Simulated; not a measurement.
# Mg2Mo2N4, PBE with spin-orbit coupling: a self-consistent calculation at fixed positions

Program: an electronic-structure code (development build), plane waves with its own PAW datasets. The cell matches entry 7208132 of the Crystallography Open Database, at 1.041 times its volume per atom.

## Input

Lengths are in Å, energies in eV and positions fractional. Keys for the starting density, mixing and convergence are left out.

```yaml
crystal:
  lattice:
    - [2.949833, 0.0, 0.0]
    - [-1.474911, 2.554635, 0.0]
    - [0.0, 0.0, 10.69173]
  atoms:
    - { symbol: Mg, position: [0.0, 0.0, 0.0] }
    - { symbol: Mg, position: [0.0, 0.0, 0.5] }
    - { symbol: Mo, position: [0.33333, 0.66667, 0.75], spin: 2, spin_axis: [0.0, 0.0, 1.0] }
    - { symbol: Mo, position: [0.66666, 0.33333, 0.25], spin: 2, spin_axis: [0.0, 0.0, 1.0] }
    - { symbol: "N", position: [0.33333, 0.66667, 0.1384] }
    - { symbol: "N", position: [0.66666, 0.33333, 0.6384] }
    - { symbol: "N", position: [0.33333, 0.66667, 0.3616] }
    - { symbol: "N", position: [0.66667, 0.33334, 0.8616] }
kpoints:
  mp_grid: { grid: [7, 7, 2], shift: [0.0, 0.0, 0.5] }
magnetization:
  noncollinear: true
  spin_orbit: true
scf:
  occupations: { method: fermi_dirac }
hamiltonian:
  pseudopotentials: { kind: paw_fr }
  xc: pbe
basis:
  ecutwfc: 420
```

## Result

- Free energy: -15304.4861 eV per cell, -1913.0608 eV per atom (its zero depends on the PAW datasets)
- Energy extrapolated to zero smearing: -15304.4807 eV per cell
- Valence electrons: 68
- k-points at the start of the run: 8
- Spin: spinor wavefunctions, with every site's spin moment under 0.01 μB

Electrons near each atom are the smooth valence density's integral over a sphere (radii in Å: Mg 1.40, Mo 1.40, N 1.02). The spheres may overlap, only waves up to 11 Å⁻¹ are summed, and the values aren't ionic charges.

| Atom | Electrons |
|---|---|
| Mg 1 | 9.37 |
| Mg 2 | 9.37 |
| Mo 3 | 13.36 |
| Mo 4 | 13.36 |
| N 5 | 5.06 |
| N 6 | 5.06 |
| N 7 | 5.06 |
| N 8 | 5.06 |

Long-wave Fourier components of the smooth valence density, as its integral over the cell times exp(-iG·r), in electrons:

| h k l | d, Å | Re | Im |
|---|---|---|---|
| 0 0 2 | 5.346 | -8.25 | 0.00 |
| 0 0 4 | 2.673 | 15.2 | 0.00 |
| 0 1 0 | 2.555 | 0.87 | 0.00 |
| 1 -1 0 | 2.555 | 0.87 | 0.00 |
| 1 0 0 | 2.555 | 0.87 | 0.00 |
| 0 1 1 | 2.485 | -3.05 | 0.00 |
| 0 1 -1 | 2.485 | 3.05 | 0.00 |
| 1 -1 1 | 2.485 | -3.05 | 0.00 |
| 1 -1 -1 | 2.485 | 3.05 | 0.00 |
| 1 0 1 | 2.485 | 3.05 | 0.00 |
| 1 0 -1 | 2.485 | -3.05 | 0.00 |
| 0 1 2 | 2.305 | 18.8 | 0.00 |
| 0 1 -2 | 2.305 | 18.8 | 0.00 |
| 1 -1 2 | 2.305 | 18.8 | 0.00 |

This state isn't known to be the ground state.
